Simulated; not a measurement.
# Ba4Hg4Zn2, a composed functional: a self-consistent calculation at fixed positions

Program: an electronic-structure code (development build), plane waves with its own PAW datasets. The cell is a known structure type with other elements put in, then strained and with its atoms displaced. It was generated, and needn't be a real material.

## Input

Lengths are in Å, energies in eV and positions fractional. Keys for the starting density, mixing and convergence are left out.

```yaml
crystal:
  lattice:
    - [-0.118442, 0.201008, 7.15421]
    - [6.929436, -3.444991, 3.354223]
    - [7.096264, 3.540201, -3.593563]
  atoms:
    - { symbol: Ba, position: [0.299948, 0.054413, 0.666312] }
    - { symbol: Ba, position: [0.699709, 0.940889, 0.327409] }
    - { symbol: Ba, position: [0.20011, 0.659745, 0.073232] }
    - { symbol: Ba, position: [0.788375, 0.340828, 0.926772] }
    - { symbol: Hg, position: [0.307085, 0.809317, 0.407391] }
    - { symbol: Hg, position: [0.686438, 0.200249, 0.583828] }
    - { symbol: Hg, position: [0.213861, 0.392031, 0.828335] }
    - { symbol: Hg, position: [0.783466, 0.597005, 0.178912] }
    - { symbol: Zn, position: [0.244796, 0.501799, 0.489352] }
    - { symbol: Zn, position: [0.763096, 0.502345, 0.489768] }
kpoints:
  mp_grid: { grid: [4, 3, 3], shift: [0.0, 0.0, 0.0] }
magnetization:
  spin_polarized: false
scf:
  occupations: { method: fermi_dirac }
  lower_state_search: "off"
hamiltonian:
  pseudopotentials: { kind: paw }
  xc: { exchange: r2scan, correlation: pbe }
basis:
  ecutwfc: 500
```

## Result

- Free energy: -85812.8946 eV per cell, -8581.2895 eV per atom (its zero depends on the PAW datasets)
- Energy extrapolated to zero smearing: -85812.7434 eV per cell
- Valence electrons: 144
- k-points at the start of the run: 19
- Spin: not polarised

Electrons near each atom are the smooth valence density's integral over a sphere (radii in Å: Ba 1.40, Hg 1.40, Zn 1.40). The spheres may overlap, only waves up to 11 Å⁻¹ are summed, and the values aren't ionic charges.

| Atom | Electrons |
|---|---|
| Ba 1 | 7.33 |
| Ba 2 | 7.34 |
| Ba 3 | 7.34 |
| Ba 4 | 7.33 |
| Hg 5 | 18.62 |
| Hg 6 | 18.63 |
| Hg 7 | 18.60 |
| Hg 8 | 18.64 |
| Zn 9 | 11.22 |
| Zn 10 | 11.24 |

Long-wave Fourier components of the smooth valence density, as its integral over the cell times exp(-iG·r), in electrons:

| h k l | d, Å | Re | Im |
|---|---|---|---|
| 0 1 1 | 7.009 | 32.2 | 1.16 |
| 1 0 -1 | 6.454 | -0.22 | -0.41 |
| 0 0 1 | 6.428 | -30.0 | -2.81 |
| 0 1 0 | 6.350 | -32.6 | -0.83 |
| 1 1 0 | 6.278 | -1.03 | -1.19 |
| 1 0 0 | 5.214 | -4.51 | -0.11 |
| 1 1 -1 | 4.924 | -2.15 | 0.88 |
| 1 -1 -1 | 4.212 | 37.8 | 0.31 |
| 1 1 1 | 4.155 | -37.6 | -0.37 |
| 1 0 -2 | 4.095 | -37.8 | -0.66 |
| 1 -1 -2 | 3.973 | 1.52 | -0.26 |
| 1 2 0 | 3.966 | 39.0 | 0.61 |
| 0 1 2 | 3.943 | -15.6 | -3.54 |
| 0 2 1 | 3.889 | -16.9 | -2.60 |

This state isn't known to be the ground state.
